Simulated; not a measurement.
# O2SeYb2, a composed functional: a self-consistent calculation at fixed positions

Program: an electronic-structure code (development build), plane waves with its own PAW datasets. The cell is a known structure type with other elements put in, at an estimated volume. It was generated, and needn't be a real material.

## Input

Lengths are in Å, energies in eV and positions fractional. Keys for the starting density, mixing and convergence are left out.

```yaml
crystal:
  lattice:
    - [3.75242765, 0.0, 0.0]
    - [-1.87621432, 3.24970189, 0.0]
    - [0.0, 0.0, 6.62328447]
  atoms:
    - { symbol: O, position: [0.3333, 0.6667, 0.62] }
    - { symbol: O, position: [0.6667, 0.3333, 0.38] }
    - { symbol: Se, position: [0.0, 0.0, 0.0] }
    - { symbol: Yb, position: [0.3333, 0.6667, 0.29] }
    - { symbol: Yb, position: [0.6667, 0.3333, 0.71] }
kpoints:
  mp_grid: { grid: [6, 6, 3], shift: [0.0, 0.0, 0.0] }
magnetization:
  spin_polarized: false
scf:
  occupations: { method: fermi_dirac }
  lower_state_search: "off"
hamiltonian:
  pseudopotentials: { kind: paw }
  xc: { exchange: { slater: 0.2, pbe: 0.8 }, correlation: pbe }
basis:
  ecutwfc: 420
```

## Result

- Free energy: -34042.6099 eV per cell, -6808.5220 eV per atom (its zero depends on the PAW datasets)
- Energy extrapolated to zero smearing: -34042.4029 eV per cell
- Valence electrons: 76
- k-points at the start of the run: 34
- Spin: not polarised

Electrons near each atom are the smooth valence density's integral over a sphere (radii in Å: O 0.95, Se 1.40, Yb 1.40). The spheres may overlap, only waves up to 11 Å⁻¹ are summed, and the values aren't ionic charges.

| Atom | Electrons |
|---|---|
| O 1 | 5.71 |
| O 2 | 5.71 |
| Se 3 | 15.15 |
| Yb 4 | 22.20 |
| Yb 5 | 22.20 |

Long-wave Fourier components of the smooth valence density, as the integral over the cell of the density times exp(-iG·r), in electrons:

| h k l | d, Å | Re | Im |
|---|---|---|---|
| 0 0 1 | 6.623 | -4.47 | 0.00 |
| 0 0 2 | 3.312 | -18.1 | 0.00 |
| 0 1 0 | 3.250 | -10.5 | 0.00 |
| 1 0 0 | 3.250 | -10.5 | 0.00 |
| 1 -1 0 | 3.250 | -10.5 | 0.00 |
| 0 1 1 | 2.917 | 39.7 | 0.00 |
| 0 1 -1 | 2.917 | -3.72 | 0.00 |
| 1 0 1 | 2.917 | -3.72 | 0.00 |
| 1 0 -1 | 2.917 | 39.7 | 0.00 |
| 1 -1 1 | 2.917 | 39.7 | 0.00 |
| 1 -1 -1 | 2.917 | -3.71 | 0.00 |
| 0 1 2 | 2.320 | 15.6 | 0.00 |
| 0 1 -2 | 2.320 | 25.7 | 0.00 |
| 1 0 2 | 2.320 | 25.7 | 0.00 |

This state isn't known to be the ground state.
